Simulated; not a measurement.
# Bi2K2O12Li12, r2SCAN: a self-consistent calculation at fixed positions

Program: an electronic-structure code (development build), plane waves with its own PAW datasets. The cell is disordered. It was generated, and needn't be a real material.

## Input

Lengths are in Å, energies in eV and positions fractional. Keys for the starting density, mixing and convergence are left out.

```yaml
crystal:
  lattice:
    - [8.002424, -0.709214, -0.789579]
    - [-0.565577, 6.582411, 0.423744]
    - [-1.348215, 0.299144, 6.673899]
  atoms:
    - { symbol: Bi, position: [0.946116, 0.77262, 0.803468] }
    - { symbol: Bi, position: [0.077344, 0.778144, 0.29853] }
    - { symbol: K, position: [0.586043, 0.111361, 0.696826] }
    - { symbol: K, position: [0.416865, 0.985142, 0.107784] }
    - { symbol: O, position: [0.858975, 0.41694, 0.93974] }
    - { symbol: O, position: [0.356226, 0.345883, 0.643581] }
    - { symbol: O, position: [0.288675, 0.311089, 0.072337] }
    - { symbol: O, position: [0.245289, 0.088398, 0.388438] }
    - { symbol: O, position: [0.940153, 0.001752, 0.996609] }
    - { symbol: O, position: [0.140088, 0.097474, 0.13716] }
    - { symbol: O, position: [0.395483, 0.723245, 0.686022] }
    - { symbol: O, position: [0.74739, 0.590226, 0.978798] }
    - { symbol: O, position: [0.564345, 0.668063, 0.25581] }
    - { symbol: O, position: [0.170118, 0.65074, 0.674733] }
    - { symbol: O, position: [0.977523, 0.992613, 0.442192] }
    - { symbol: O, position: [0.108257, 0.466035, 0.251501] }
    - { symbol: Li, position: [0.592195, 0.563346, 0.678396] }
    - { symbol: Li, position: [0.393404, 0.433578, 0.355038] }
    - { symbol: Li, position: [0.682968, 0.329358, 0.262713] }
    - { symbol: Li, position: [0.039773, 0.272729, 0.870381] }
    - { symbol: Li, position: [0.48616, 0.517362, 0.98633] }
    - { symbol: Li, position: [0.839283, 0.456462, 0.595193] }
    - { symbol: Li, position: [0.086908, 0.323153, 0.529908] }
    - { symbol: Li, position: [0.21069, 0.969376, 0.671627] }
    - { symbol: Li, position: [0.725516, 0.874464, 0.461985] }
    - { symbol: Li, position: [0.924283, 0.204714, 0.189475] }
    - { symbol: Li, position: [0.206143, 0.591973, 0.010655] }
    - { symbol: Li, position: [0.743394, 0.849705, 0.113663] }
kpoints:
  mp_grid: { grid: [3, 3, 3], shift: [0.5, 0.5, 0.5] }
magnetization:
  spin_polarized: false
scf:
  occupations: { method: fermi_dirac }
  lower_state_search: "off"
hamiltonian:
  pseudopotentials: { kind: paw }
  xc: r2scan
basis:
  ecutwfc: 500
```

## Result

- Free energy: -37178.0677 eV per cell, -1327.7881 eV per atom (its zero depends on the PAW datasets)
- Energy extrapolated to zero smearing: -37177.9636 eV per cell
- Valence electrons: 156
- k-points at the start of the run: 14
- Spin: not polarised

Electrons near each atom are the smooth valence density's integral over a sphere (radii in Å: Bi 1.40, K 1.40, O 0.95, Li 1.40). The spheres may overlap, only waves up to 11 Å⁻¹ are summed, and the values aren't ionic charges.

| Atom | Electrons |
|---|---|
| Bi 1 | 12.99 |
| Bi 2 | 12.83 |
| K 3 | 7.93 |
| K 4 | 7.95 |
| O 5 | 5.53 |
| O 6 | 5.51 |
| O 7 | 5.56 |
| O 8 | 5.52 |
| O 9 | 5.72 |
| O 10 | 5.54 |
| O 11 | 5.43 |
| O 12 | 5.57 |
| O 13 | 5.58 |
| O 14 | 5.50 |
| O 15 | 5.64 |
| O 16 | 5.63 |
| Li 17 | 3.04 |
| Li 18 | 3.14 |
| Li 19 | 2.49 |
| Li 20 | 3.16 |
| Li 21 | 3.03 |
| Li 22 | 2.78 |
| Li 23 | 2.99 |
| Li 24 | 3.14 |
| Li 25 | 3.06 |
| Li 26 | 3.37 |
| Li 27 | 3.17 |
| Li 28 | 3.11 |

Long-wave Fourier components of the smooth valence density, as the integral over the cell of the density times exp(-iG·r), in electrons:

| h k l | d, Å | Re | Im |
|---|---|---|---|
| 1 0 0 | 7.625 | 22.7 | -15.5 |
| 0 1 0 | 6.496 | 2.18 | 14.8 |
| 0 0 1 | 6.492 | 9.12 | -4.68 |
| 1 0 -1 | 5.812 | 16.7 | 16.4 |
| 1 -1 0 | 5.356 | 15.0 | -14.9 |
| 1 -1 -1 | 4.784 | 0.65 | 7.39 |
| 0 1 1 | 4.774 | -9.13 | -9.55 |
| 1 1 0 | 4.615 | 0.08 | 7.46 |
| 0 1 -1 | 4.429 | 0.08 | 5.98 |
| 1 0 1 | 4.375 | -6.54 | 4.19 |
| 1 1 -1 | 3.987 | 4.29 | -10.5 |
| 2 0 0 | 3.812 | 10.5 | -1.06 |
| 2 0 -1 | 3.783 | 17.3 | 11.9 |
| 1 -1 1 | 3.689 | 5.82 | -10.7 |

This state isn't known to be the ground state.
